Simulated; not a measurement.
# Mn4Sb2Bi2Cl4Cu2S2, r2SCAN: a self-consistent calculation at fixed positions

Program: an electronic-structure code (development build), plane waves with its own PAW datasets. The cell is a stack of two films. It was generated, and needn't be a real material.

## Input

Lengths are in Å, energies in eV and positions fractional. Keys for the starting density, mixing and convergence are left out.

```yaml
crystal:
  lattice:
    - [4.15537, -0.033549, -0.036984]
    - [-0.068035, 8.355979, -0.082716]
    - [-0.093081, -0.102655, 10.163607]
  atoms:
    - { symbol: Mn, position: [0.841567, 0.923929, 0.029962] }
    - { symbol: Mn, position: [0.363247, 0.069194, 0.199018] }
    - { symbol: Sb, position: [0.844752, 0.865559, 0.292726] }
    - { symbol: Sb, position: [0.354369, 0.406797, 0.276746] }
    - { symbol: Mn, position: [0.846564, 0.267823, 0.106013] }
    - { symbol: Mn, position: [0.360859, 0.714271, 0.131484] }
    - { symbol: Bi, position: [0.463739, 0.337499, 0.630742] }
    - { symbol: Bi, position: [0.947808, 0.842211, 0.763548] }
    - { symbol: Cl, position: [0.448885, 0.647887, 0.563345] }
    - { symbol: Cl, position: [0.967732, 0.15218, 0.835443] }
    - { symbol: Cl, position: [0.959174, 0.524466, 0.826799] }
    - { symbol: Cl, position: [0.445687, 0.02588, 0.566504] }
    - { symbol: Cu, position: [0.967546, 0.58979, 0.369042] }
    - { symbol: Cu, position: [0.955674, 0.092681, 0.373526] }
    - { symbol: S, position: [0.963714, 0.339113, 0.453373] }
    - { symbol: S, position: [0.464226, 0.835604, 0.944334] }
kpoints:
  mp_grid: { grid: [4, 2, 2], shift: [0.5, 0.0, 0.0] }
magnetization:
  spin_polarized: false
scf:
  occupations: { method: fermi_dirac, width: 0.0164 }
  lower_state_search: "off"
hamiltonian:
  pseudopotentials: { kind: paw }
  xc: r2scan
basis:
  ecutwfc: 500
```

## Result

- Free energy: -72836.6113 eV per cell, -4552.2882 eV per atom (its zero depends on the PAW datasets)
- Energy extrapolated to zero smearing: -72836.6052 eV per cell
- Valence electrons: 198
- k-points at the start of the run: 8
- Spin: not polarised

Electrons near each atom are the smooth valence density's integral over a sphere (radii in Å: Mn 1.40, Sb 1.40, Bi 1.40, Cl 1.28, Cu 1.40, S 1.32). The spheres may overlap, only waves up to 11 Å⁻¹ are summed, and the values aren't ionic charges.

| Atom | Electrons |
|---|---|
| Mn 1 | 14.89 |
| Mn 2 | 14.17 |
| Sb 3 | 13.48 |
| Sb 4 | 13.19 |
| Mn 5 | 13.91 |
| Mn 6 | 14.22 |
| Bi 7 | 12.61 |
| Bi 8 | 12.64 |
| Cl 9 | 6.22 |
| Cl 10 | 6.20 |
| Cl 11 | 6.19 |
| Cl 12 | 6.22 |
| Cu 13 | 18.61 |
| Cu 14 | 19.04 |
| S 15 | 5.55 |
| S 16 | 5.86 |

Long-wave Fourier components of the smooth valence density, as its integral over the cell times exp(-iG·r), in electrons:

| h k l | d, Å | Re | Im |
|---|---|---|---|
| 0 0 1 | 10.161 | -5.85 | -49.1 |
| 0 1 0 | 8.354 | 18.3 | 2.45 |
| 0 1 -1 | 6.518 | 22.9 | 18.2 |
| 0 1 1 | 6.390 | 14.8 | 6.55 |
| 0 0 2 | 5.080 | -23.1 | 3.52 |
| 0 1 -2 | 4.380 | 10.1 | 2.11 |
| 0 1 2 | 4.302 | -6.85 | -3.17 |
| 0 2 0 | 4.177 | 2.56 | 2.53 |
| 1 0 0 | 4.154 | 28.9 | 9.86 |
| 0 2 -1 | 3.891 | 2.68 | 27.5 |
| 1 0 -1 | 3.870 | -1.72 | 16.2 |
| 0 2 1 | 3.836 | -33.7 | 8.95 |
| 1 0 1 | 3.821 | -8.19 | -3.78 |
| 1 -1 0 | 3.744 | 13.3 | 11.9 |

This state isn't known to be the ground state.
